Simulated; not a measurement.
# Au2SrSi2, r2SCAN: a self-consistent calculation at fixed positions

Program: an electronic-structure code (development build), plane waves with its own PAW datasets. The cell is strained, with displaced atoms. It was generated, and needn't be a real material.

## Input

Lengths are in Å, energies in eV and positions fractional. Keys for the starting density, mixing and convergence are left out.

```yaml
crystal:
  lattice:
    - [-0.034125, 4.463498, -0.020285]
    - [4.384954, -0.034125, -0.139864]
    - [2.337683, 2.23822, -5.228467]
  atoms:
    - { symbol: Au, position: [0.779915, 0.264434, 0.488534] }
    - { symbol: Au, position: [0.250154, 0.727281, 0.49772] }
    - { symbol: Sr, position: [0.996946, 0.994059, 0.011211] }
    - { symbol: Si, position: [0.377919, 0.36717, 0.260208] }
    - { symbol: Si, position: [0.649582, 0.620708, 0.72325] }
kpoints:
  mp_grid: { grid: [5, 5, 4], shift: [0.5, 0.5, 0.5] }
magnetization:
  spin_polarized: false
scf:
  occupations: { method: fermi_dirac }
  lower_state_search: "off"
hamiltonian:
  pseudopotentials: { kind: paw }
  xc: r2scan
basis:
  ecutwfc: 500
```

## Result

- Free energy: -31162.4089 eV per cell, -6232.4818 eV per atom (its zero depends on the PAW datasets)
- Energy extrapolated to zero smearing: -31162.3826 eV per cell
- Valence electrons: 56
- k-points at the start of the run: 50
- Spin: not polarised

Electrons near each atom are the smooth valence density's integral over a sphere (radii in Å: Au 1.40, Sr 1.40, Si 1.40). The spheres may overlap, only waves up to 11 Å⁻¹ are summed, and the values aren't ionic charges.

| Atom | Electrons |
|---|---|
| Au 1 | 18.10 |
| Au 2 | 18.10 |
| Sr 3 | 8.05 |
| Si 4 | 3.45 |
| Si 5 | 3.45 |

Long-wave Fourier components of the smooth valence density, as the integral over the cell of the density times exp(-iG·r), in electrons:

| h k l | d, Å | Re | Im |
|---|---|---|---|
| 0 0 1 | 5.140 | -25.1 | -1.92 |
| 0 1 1 | 4.123 | 6.26 | -0.27 |
| 1 0 1 | 4.109 | 1.65 | -0.13 |
| 1 0 0 | 4.079 | 6.28 | 0.10 |
| 0 1 0 | 3.939 | 0.07 | 0.04 |
| 1 -1 0 | 3.150 | -17.0 | 2.55 |
| 1 1 1 | 3.101 | -16.7 | 0.55 |
| 0 1 2 | 2.786 | 4.24 | -0.39 |
| 1 -1 -1 | 2.734 | 25.0 | -3.24 |
| 1 0 2 | 2.731 | 6.01 | -0.48 |
| 1 1 2 | 2.718 | 24.9 | 0.02 |
| 1 0 -1 | 2.705 | 2.58 | 0.56 |
| 1 -1 1 | 2.641 | 24.4 | -1.93 |
| 0 1 -1 | 2.619 | 7.72 | 0.34 |

This state isn't known to be the ground state.
